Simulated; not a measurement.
# Ge2Al2F, PBE0: a self-consistent calculation at fixed positions

Program: an electronic-structure code (development build), plane waves with its own PAW datasets. The cell is a known structure type with other elements put in, at an estimated volume. It was generated, and needn't be a real material.

## Input

Lengths are in Å, energies in eV and positions fractional. Keys for the starting density, mixing and convergence are left out.

```yaml
crystal:
  lattice:
    - [1.973978, 3.419027, 0.0]
    - [-1.973978, 3.419027, 0.0]
    - [0.0, 0.0, 6.318208]
  atoms:
    - { symbol: Ge, position: [0.3333, 0.3334, 0.26545] }
    - { symbol: Ge, position: [0.6667, 0.6666, 0.73455] }
    - { symbol: Al, position: [0.3333, 0.3334, 0.6423] }
    - { symbol: Al, position: [0.6667, 0.6666, 0.3577] }
    - { symbol: F, position: [0.0, 0.0, 0.0] }
kpoints:
  mp_grid: { grid: [3, 3, 2], shift: [0, 0, 0] }
magnetization:
  spin_polarized: false
scf:
  occupations: { method: fermi_dirac }
hamiltonian:
  pseudopotentials: { kind: paw }
  xc: pbe0
basis:
  ecutwfc: 420
```

## Result

The hybrid ran on the mesh above. Its free energy and density were then corrected to a 5×5×3 mesh, by adding the change that a PBE run showed between the two meshes.

- Free energy: -10471.8736 eV per cell, -2094.3747 eV per atom (its zero depends on the PAW datasets)
- Valence electrons: 41
- k-points at the start of the run: 8
- Spin: not polarised

Electrons near each atom are the smooth valence density's integral over a sphere (radii in Å: Ge 1.40, Al 1.40, F 0.96). The spheres may overlap, only waves up to 11 Å⁻¹ are summed, and the values aren't ionic charges.

| Atom | Electrons |
|---|---|
| Ge 1 | 13.12 |
| Ge 2 | 13.12 |
| Al 3 | 2.48 |
| Al 4 | 2.48 |
| F 5 | 6.65 |

Long-wave Fourier components of the smooth valence density, as its integral over the cell times exp(-iG·r), in electrons:

| h k l | d, Å | Re | Im |
|---|---|---|---|
| 0 0 1 | 6.318 | 1.70 | 0.00 |
| 0 1 0 | 3.419 | -5.27 | 0.00 |
| 1 0 0 | 3.419 | -5.22 | 0.00 |
| 1 1 0 | 3.419 | -5.22 | 0.00 |
| 0 0 2 | 3.159 | -14.0 | 0.00 |
| 0 1 1 | 3.007 | -9.07 | 0.00 |
| 0 1 -1 | 3.007 | 23.0 | 0.00 |
| 1 0 1 | 3.007 | -9.06 | 0.00 |
| 1 0 -1 | 3.007 | 22.9 | 0.00 |
| 1 1 1 | 3.007 | 22.9 | 0.00 |
| 1 1 -1 | 3.007 | -9.06 | 0.00 |
| 0 1 2 | 2.320 | 15.5 | 0.00 |
| 0 1 -2 | 2.320 | 9.89 | 0.00 |
| 1 0 2 | 2.320 | 15.4 | 0.00 |

This state isn't known to be the ground state.
